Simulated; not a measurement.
# CaO, a composed functional: a self-consistent calculation at fixed positions

Program: an electronic-structure code (development build), plane waves with its own PAW datasets. The cell matches entry 1011095 of the Crystallography Open Database, at 1.137 times its volume per atom.

## Input

Lengths are in Å, energies in eV and positions fractional. Keys for the starting density, mixing and convergence are left out.

```yaml
crystal:
  lattice:
    - [0.0, 2.507576, 2.507576]
    - [2.507576, 0.0, 2.507576]
    - [2.507576, 2.507576, 0.0]
  atoms:
    - { symbol: Ca, position: [0.0, 0.0, 0.0] }
    - { symbol: O, position: [0.5, 0.5, 0.5] }
kpoints:
  mp_grid: { grid: [4, 4, 4], shift: [0, 0, 0] }
magnetization:
  spin_polarized: false
scf:
  occupations: { method: fermi_dirac }
hamiltonian:
  pseudopotentials: { kind: paw }
  xc:
    exchange: hjs_pbesol
    correlation: pbesol
    exx: { coeff: 0.179, omega: 0.246 }
basis:
  ecutwfc: 420
```

## Result

The hybrid ran on the mesh above. Its free energy and density were then corrected to a 6×6×6 mesh, by adding the change that a PBEsol run showed between the two meshes.

- Free energy: -2364.5750 eV per cell, -1182.2875 eV per atom (its zero depends on the PAW datasets)
- Valence electrons: 16
- k-points at the start of the run: 8
- Spin: not polarised

Electrons near each atom are the smooth valence density's integral over a sphere (radii in Å: Ca 1.40, O 0.95). The spheres may overlap, only waves up to 11 Å⁻¹ are summed, and the values aren't ionic charges.

| Atom | Electrons |
|---|---|
| Ca 1 | 8.47 |
| O 2 | 5.61 |

Long-wave Fourier components of the smooth valence density, as its integral over the cell times exp(-iG·r), in electrons:

| h k l | d, Å | Re | Im |
|---|---|---|---|
| 0 0 1 | 2.896 | 0.99 | 0.00 |
| 0 1 0 | 2.896 | 0.99 | 0.00 |
| 1 0 0 | 2.896 | 0.99 | 0.00 |
| 1 1 1 | 2.896 | 0.99 | 0.00 |
| 0 1 1 | 2.508 | 8.76 | 0.00 |
| 1 0 1 | 2.508 | 8.76 | 0.00 |
| 1 1 0 | 2.508 | 8.76 | 0.00 |
| 0 1 -1 | 1.773 | 5.33 | 0.00 |
| 1 0 -1 | 1.773 | 5.33 | 0.00 |
| 1 1 2 | 1.773 | 5.33 | 0.00 |
| 1 2 1 | 1.773 | 5.33 | 0.00 |
| 1 -1 0 | 1.773 | 5.33 | 0.00 |
| 2 1 1 | 1.773 | 5.33 | 0.00 |
| 0 1 2 | 1.512 | 0.30 | 0.00 |

This state isn't known to be the ground state.
